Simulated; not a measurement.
# Pt4Bi7, a composed functional: a self-consistent calculation at fixed positions

Program: an electronic-structure code (development build), plane waves with its own PAW datasets. The cell is a crystal's, with a point defect. It was generated, and needn't be a real material.

## Input

Lengths are in Å, energies in eV and positions fractional. Keys for the starting density, mixing and convergence are left out.

```yaml
crystal:
  lattice:
    - [6.939206, 0.04745, 0.005672]
    - [0.04745, 6.802624, -0.004623]
    - [0.005672, -0.004623, 6.68721]
  atoms:
    - { symbol: Pt, position: [0.995859, 0.008529, 0.010015] }
    - { symbol: Pt, position: [0.480155, 0.00045, 0.510641] }
    - { symbol: Pt, position: [0.512195, 0.488657, 0.996947] }
    - { symbol: Pt, position: [0.98727, 0.482928, 0.491028] }
    - { symbol: Bi, position: [0.359658, 0.360901, 0.368497] }
    - { symbol: Bi, position: [0.133812, 0.626578, 0.873435] }
    - { symbol: Bi, position: [0.609807, 0.880067, 0.129637] }
    - { symbol: Bi, position: [0.641447, 0.616137, 0.633022] }
    - { symbol: Bi, position: [0.870344, 0.354376, 0.138823] }
    - { symbol: Bi, position: [0.11803, 0.863206, 0.370604] }
    - { symbol: Bi, position: [0.370076, 0.134654, 0.876798] }
kpoints:
  mp_grid: { grid: [3, 3, 3], shift: [0.0, 0.5, 0.5] }
magnetization:
  spin_polarized: false
scf:
  occupations: { method: fermi_dirac }
  lower_state_search: "off"
hamiltonian:
  pseudopotentials: { kind: paw }
  xc:
    exchange: { pbe: { weight: 1.0, kappa: 0.628, mu: 0.2066 } }
    correlation: pbesol
basis:
  ecutwfc: 420
```

## Result

- Free energy: -136731.4011 eV per cell, -12430.1274 eV per atom (its zero depends on the PAW datasets)
- Energy extrapolated to zero smearing: -136731.2960 eV per cell
- Valence electrons: 177
- k-points at the start of the run: 14
- Spin: not polarised

Electrons near each atom are the smooth valence density's integral over a sphere (radii in Å: Pt 1.40, Bi 1.40). The spheres may overlap, only waves up to 11 Å⁻¹ are summed, and the values aren't ionic charges.

| Atom | Electrons |
|---|---|
| Pt 1 | 16.95 |
| Pt 2 | 16.94 |
| Pt 3 | 17.01 |
| Pt 4 | 16.98 |
| Bi 5 | 12.85 |
| Bi 6 | 12.80 |
| Bi 7 | 12.84 |
| Bi 8 | 12.84 |
| Bi 9 | 12.91 |
| Bi 10 | 12.72 |
| Bi 11 | 12.90 |

Long-wave Fourier components of the smooth valence density, as its integral over the cell times exp(-iG·r), in electrons:

| h k l | d, Å | Re | Im |
|---|---|---|---|
| 1 0 0 | 6.939 | -8.15 | -9.17 |
| 0 1 0 | 6.802 | -8.37 | 2.81 |
| 0 0 1 | 6.687 | 9.18 | -10.8 |
| 1 1 0 | 4.891 | -11.2 | -4.17 |
| 1 -1 0 | 4.824 | -0.93 | -13.8 |
| 1 0 1 | 4.819 | 7.69 | -2.83 |
| 1 0 -1 | 4.811 | -2.38 | 14.5 |
| 0 1 -1 | 4.772 | 13.4 | 0.66 |
| 0 1 1 | 4.765 | -0.46 | -12.8 |
| 1 1 1 | 3.948 | 35.2 | -4.07 |
| 1 1 -1 | 3.948 | 35.0 | 10.7 |
| 1 -1 1 | 3.916 | 34.8 | 10.4 |
| 1 -1 -1 | 3.908 | 17.1 | 7.40 |
| 2 0 0 | 3.469 | 45.2 | -4.98 |

This state isn't known to be the ground state.
